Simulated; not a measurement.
# Se2K3NaO8, a composed functional: a self-consistent calculation at fixed positions

Program: an electronic-structure code (development build), plane waves with its own PAW datasets. The cell is a known structure type with other elements put in, at an estimated volume, with no exact symmetry. It was generated, and needn't be a real material.

## Input

Lengths are in Å, energies in eV and positions fractional. Keys for the starting density, mixing and convergence are left out.

```yaml
crystal:
  lattice:
    - [5.75615802, 0.01153037, 0.01738179]
    - [-2.86809375, 5.0068314, 0.01387233]
    - [0.02222625, 0.03331558, 7.32362383]
  atoms:
    - { symbol: Se, position: [0.32048, 0.672181, 0.270118] }
    - { symbol: Se, position: [0.665312, 0.325768, 0.753996] }
    - { symbol: K, position: [0.341995, 0.673974, 0.826349] }
    - { symbol: K, position: [0.701836, 0.350759, 0.176105] }
    - { symbol: K, position: [0.0093, 0.031456, 0.475954] }
    - { symbol: Na, position: [0.991146, 0.004151, 0.012797] }
    - { symbol: O, position: [0.31061, 0.658854, 0.488013] }
    - { symbol: O, position: [0.669732, 0.313637, 0.496532] }
    - { symbol: O, position: [0.171069, 0.355335, 0.223778] }
    - { symbol: O, position: [0.609874, 0.779008, 0.216425] }
    - { symbol: O, position: [0.152219, 0.794531, 0.209637] }
    - { symbol: O, position: [0.369226, 0.185887, 0.830326] }
    - { symbol: O, position: [0.801062, 0.624354, 0.819393] }
    - { symbol: O, position: [0.796349, 0.169972, 0.830062] }
kpoints:
  mp_grid: { grid: [4, 4, 3], shift: [0.5, 0.5, 0.5] }
magnetization:
  spin_polarized: false
scf:
  occupations: { method: fermi_dirac, width: 0.0265 }
  lower_state_search: "off"
hamiltonian:
  pseudopotentials: { kind: paw }
  xc:
    exchange: { pbe: { weight: 1.0, kappa: 0.679, mu: 0.2252 } }
    correlation: lda
basis:
  ecutwfc: 420
```

## Result

- Free energy: -21784.8651 eV per cell, -1556.0618 eV per atom (its zero depends on the PAW datasets)
- Energy extrapolated to zero smearing: -21784.8651 eV per cell
- Valence electrons: 116
- k-points at the start of the run: 24
- Spin: not polarised

Electrons near each atom are the smooth valence density's integral over a sphere (radii in Å: Se 1.40, K 1.40, Na 1.40, O 0.95). The spheres may overlap, only waves up to 11 Å⁻¹ are summed, and the values aren't ionic charges.

| Atom | Electrons |
|---|---|
| Se 1 | 19.87 |
| Se 2 | 18.78 |
| K 3 | 7.88 |
| K 4 | 7.94 |
| K 5 | 7.86 |
| Na 6 | 8.42 |
| O 7 | 5.91 |
| O 8 | 5.58 |
| O 9 | 5.90 |
| O 10 | 6.04 |
| O 11 | 6.03 |
| O 12 | 5.93 |
| O 13 | 5.92 |
| O 14 | 6.00 |

Long-wave Fourier components of the smooth valence density, as its integral over the cell times exp(-iG·r), in electrons:

| h k l | d, Å | Re | Im |
|---|---|---|---|
| 0 0 1 | 7.323 | 6.10 | -3.99 |
| 0 1 0 | 5.012 | -10.2 | -1.25 |
| 1 0 0 | 5.000 | -7.12 | 0.58 |
| 1 -1 0 | 4.983 | -12.1 | 1.19 |
| 0 1 1 | 4.154 | 27.3 | -0.10 |
| 1 0 1 | 4.148 | -19.1 | -1.00 |
| 1 -1 1 | 4.121 | 27.1 | -4.06 |
| 0 1 -1 | 4.119 | -18.5 | -2.40 |
| 1 -1 -1 | 4.119 | -16.2 | -2.87 |
| 1 0 -1 | 4.111 | 26.5 | 10.0 |
| 0 0 2 | 3.662 | -29.3 | 11.4 |
| 0 1 2 | 2.970 | 18.7 | -3.63 |
| 1 0 2 | 2.968 | 22.2 | -2.70 |
| 1 -1 2 | 2.952 | 14.9 | -0.71 |

This state isn't known to be the ground state.
